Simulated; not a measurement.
# Ir3PrB2, PBE0: a self-consistent calculation at fixed positions

Program: an electronic-structure code (development build), plane waves with its own PAW datasets. The cell matches entry 1510724 of the Crystallography Open Database, at 1.042 times its volume per atom.

## Input

Lengths are in Å, energies in eV and positions fractional. Keys for the starting density, mixing and convergence are left out.

```yaml
crystal:
  lattice:
    - [2.793261, 4.838066, 0.0]
    - [-2.793261, 4.838066, 0.0]
    - [0.0, 0.0, 3.145909]
  atoms:
    - { symbol: Ir, position: [0.5, 0.5, 0.5] }
    - { symbol: Ir, position: [0.5, 0.0, 0.5] }
    - { symbol: Ir, position: [0.0, 0.5, 0.5] }
    - { symbol: Pr, position: [0.0, 0.0, 0.0] }
    - { symbol: B, position: [0.3333, 0.3334, 0.0] }
    - { symbol: B, position: [0.6666, 0.6667, 0.0] }
kpoints:
  mp_grid: { grid: [2, 2, 4], shift: [0, 0, 0] }
magnetization:
  spin_polarized: false
scf:
  occupations: { method: fermi_dirac }
hamiltonian:
  pseudopotentials: { kind: paw }
  xc: pbe0
basis:
  ecutwfc: 420
```

## Result

The hybrid ran on the mesh above. Its free energy and density were then corrected to a 4×4×6 mesh, by adding the change that a PBE run showed between the two meshes.

- Free energy: -43054.0795 eV per cell, -7175.6799 eV per atom (its zero depends on the PAW datasets)
- Valence electrons: 70
- Spin: not polarised

Electrons near each atom are the smooth valence density's integral over a sphere (radii in Å: Ir 1.40, Pr 1.40, B 1.15). The spheres may overlap, only waves up to 11 Å⁻¹ are summed, and the values aren't ionic charges.

| Atom | Electrons |
|---|---|
| Ir 1 | 16.20 |
| Ir 2 | 16.21 |
| Ir 3 | 16.21 |
| Pr 4 | 10.43 |
| B 5 | 3.01 |
| B 6 | 3.01 |

Long-wave Fourier components of the smooth valence density, as the integral over the cell of the density times exp(-iG·r), in electrons:

| h k l | d, Å | Re | Im |
|---|---|---|---|
| 0 1 0 | 4.838 | -6.80 | 0.00 |
| 1 0 0 | 4.838 | -6.80 | 0.00 |
| 1 1 0 | 4.838 | -6.77 | 0.00 |
| 0 0 1 | 3.146 | -22.4 | 0.00 |
| 1 -1 0 | 2.793 | -2.18 | 0.00 |
| 1 2 0 | 2.793 | -2.09 | 0.00 |
| 2 1 0 | 2.793 | -2.09 | 0.00 |
| 0 1 1 | 2.637 | 12.0 | 0.00 |
| 0 1 -1 | 2.637 | 12.0 | 0.00 |
| 1 0 1 | 2.637 | 12.0 | 0.00 |
| 1 0 -1 | 2.637 | 12.0 | 0.00 |
| 1 1 1 | 2.637 | 12.1 | 0.00 |
| 1 1 -1 | 2.637 | 12.0 | 0.00 |
| 0 2 0 | 2.419 | 25.9 | 0.00 |

A later search on this cell and these settings reached a state 56 meV per atom lower, so the state above isn't the ground state. Spin polarisation was switched off, and a magnetic state may lie much lower.
